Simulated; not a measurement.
# Ca4Si4Mg4, PBE: a self-consistent calculation at fixed positions

Program: an electronic-structure code (development build), plane waves with its own PAW datasets. The cell is disordered. It was generated, and needn't be a real material.

## Input

Lengths are in Å, energies in eV and positions fractional. Keys for the starting density, mixing and convergence are left out.

```yaml
crystal:
  lattice:
    - [6.776738, 0.471927, -0.194767]
    - [-0.421869, 5.845782, -0.829899]
    - [-0.558747, -0.961716, 7.332693]
  atoms:
    - { symbol: Ca, position: [0.191746, 0.790986, 0.137992] }
    - { symbol: Ca, position: [0.798216, 0.973046, 0.682549] }
    - { symbol: Ca, position: [0.992846, 0.277746, 0.100096] }
    - { symbol: Ca, position: [0.146992, 0.620288, 0.514944] }
    - { symbol: Si, position: [0.10655, 0.141679, 0.524421] }
    - { symbol: Si, position: [0.469671, 0.487059, 0.273214] }
    - { symbol: Si, position: [0.278635, 0.296832, 0.846329] }
    - { symbol: Si, position: [0.435731, 0.178687, 0.439085] }
    - { symbol: Mg, position: [0.628877, 0.511773, 0.961326] }
    - { symbol: Mg, position: [0.677005, 0.976177, 0.195115] }
    - { symbol: Mg, position: [0.43095, 0.883753, 0.845305] }
    - { symbol: Mg, position: [0.751387, 0.445426, 0.595397] }
kpoints:
  mp_grid: { grid: [3, 3, 3], shift: [0.5, 0.5, 0.0] }
magnetization:
  spin_polarized: false
scf:
  occupations: { method: fermi_dirac }
  lower_state_search: "off"
hamiltonian:
  pseudopotentials: { kind: paw }
  xc: pbe
basis:
  ecutwfc: 420
```

## Result

- Free energy: -17503.5481 eV per cell, -1458.6290 eV per atom (its zero depends on the PAW datasets)
- Energy extrapolated to zero smearing: -17503.4452 eV per cell
- Valence electrons: 96
- k-points at the start of the run: 14
- Spin: not polarised

Electrons near each atom are the smooth valence density's integral over a sphere (radii in Å: Ca 1.40, Si 1.40, Mg 1.40). The spheres may overlap, only waves up to 11 Å⁻¹ are summed, and the values aren't ionic charges.

| Atom | Electrons |
|---|---|
| Ca 1 | 8.53 |
| Ca 2 | 8.52 |
| Ca 3 | 8.53 |
| Ca 4 | 8.56 |
| Si 5 | 3.35 |
| Si 6 | 3.13 |
| Si 7 | 3.15 |
| Si 8 | 3.30 |
| Mg 9 | 9.03 |
| Mg 10 | 8.92 |
| Mg 11 | 9.00 |
| Mg 12 | 9.00 |

Long-wave Fourier components of the smooth valence density, as the integral over the cell of the density times exp(-iG·r), in electrons:

| h k l | d, Å | Re | Im |
|---|---|---|---|
| 0 0 1 | 7.111 | 5.22 | 2.10 |
| 1 0 0 | 6.750 | -3.24 | 6.81 |
| 0 1 0 | 5.711 | 0.23 | 3.92 |
| 1 0 -1 | 5.207 | -2.57 | 4.34 |
| 0 1 -1 | 5.165 | 5.91 | 4.12 |
| 1 0 1 | 4.634 | -14.6 | -5.58 |
| 1 -1 0 | 4.424 | -11.8 | 6.26 |
| 1 1 0 | 4.299 | 6.42 | -6.10 |
| 1 1 -1 | 4.222 | -6.21 | -13.0 |
| 1 -1 1 | 3.991 | 7.73 | 8.72 |
| 0 1 1 | 3.972 | 3.50 | -0.30 |
| 1 -1 -1 | 3.558 | -2.72 | 2.27 |
| 0 0 2 | 3.555 | 4.57 | -16.8 |
| 0 1 -2 | 3.453 | -20.1 | -2.60 |

This state isn't known to be the ground state.
